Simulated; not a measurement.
# Sb4Ca4Te4, r2SCAN with spin-orbit coupling: a self-consistent calculation at fixed positions

Program: an electronic-structure code (development build), plane waves with its own PAW datasets. The cell is a known structure type with other elements put in, then strained and with its atoms displaced. It was generated, and needn't be a real material.

## Input

Lengths are in Å, energies in eV and positions fractional. Keys for the starting density, mixing and convergence are left out.

```yaml
crystal:
  lattice:
    - [20.358329, 0.06818, -0.411196]
    - [0.015584, 4.394609, 0.091349]
    - [-0.094288, 0.091643, 4.132125]
  atoms:
    - { symbol: Sb, position: [0.505467, 0.739211, 0.237704] }
    - { symbol: Sb, position: [0.998808, 0.258419, 0.761446] }
    - { symbol: Sb, position: [0.007029, 0.697424, 0.236175] }
    - { symbol: Sb, position: [0.49577, 0.264197, 0.790617] }
    - { symbol: Ca, position: [0.363196, 0.288339, 0.241677] }
    - { symbol: Ca, position: [0.150831, 0.73506, 0.792725] }
    - { symbol: Ca, position: [0.864298, 0.23375, 0.223965] }
    - { symbol: Ca, position: [0.639962, 0.743101, 0.753997] }
    - { symbol: Te, position: [0.185232, 0.244547, 0.265563] }
    - { symbol: Te, position: [0.309072, 0.722034, 0.784985] }
    - { symbol: Te, position: [0.684501, 0.279318, 0.242693] }
    - { symbol: Te, position: [0.814449, 0.778472, 0.753994] }
kpoints:
  mp_grid: { grid: [1, 4, 4], shift: [0.0, 0.0, 0.0] }
magnetization:
  noncollinear: true
  spin_orbit: true
scf:
  occupations: { method: fermi_dirac }
hamiltonian:
  pseudopotentials: { kind: paw_fr }
  xc: r2scan
basis:
  ecutwfc: 500
```

## Result

- Free energy: -61182.1760 eV per cell, -5098.5147 eV per atom (its zero depends on the PAW datasets)
- Energy extrapolated to zero smearing: -61182.0618 eV per cell
- Valence electrons: 164
- k-points at the start of the run: 10
- Spin: spinor wavefunctions, with every site's spin moment under 0.01 μB

Electrons near each atom are the smooth valence density's integral over a sphere (radii in Å: Sb 1.40, Ca 1.40, Te 1.40). The spheres may overlap, only waves up to 11 Å⁻¹ are summed, and the values aren't ionic charges.

| Atom | Electrons |
|---|---|
| Sb 1 | 13.10 |
| Sb 2 | 13.10 |
| Sb 3 | 13.09 |
| Sb 4 | 13.10 |
| Ca 5 | 8.41 |
| Ca 6 | 8.42 |
| Ca 7 | 8.38 |
| Ca 8 | 8.40 |
| Te 9 | 14.18 |
| Te 10 | 14.19 |
| Te 11 | 14.16 |
| Te 12 | 14.15 |

Long-wave Fourier components of the smooth valence density, as its integral over the cell times exp(-iG·r), in electrons:

| h k l | d, Å | Re | Im |
|---|---|---|---|
| 1 0 0 | 20.343 | -0.05 | -1.11 |
| 2 0 0 | 10.172 | 6.72 | -1.71 |
| 3 0 0 | 6.781 | -1.10 | 2.13 |
| 4 0 0 | 5.086 | 18.6 | 1.09 |
| 0 1 0 | 4.391 | -9.89 | -0.52 |
| 1 1 0 | 4.300 | 1.83 | 3.03 |
| 1 -1 0 | 4.285 | 1.41 | 4.67 |
| 0 0 1 | 4.127 | 11.2 | -0.63 |
| 1 0 -1 | 4.079 | -1.92 | -1.84 |
| 5 0 0 | 4.069 | 1.54 | -3.21 |
| 2 1 0 | 4.044 | -8.43 | -1.08 |
| 2 -1 0 | 4.019 | 0.14 | 4.44 |
| 1 0 1 | 4.011 | -1.87 | -1.05 |
| 2 0 -1 | 3.883 | 11.9 | 4.17 |

This state isn't known to be the ground state.
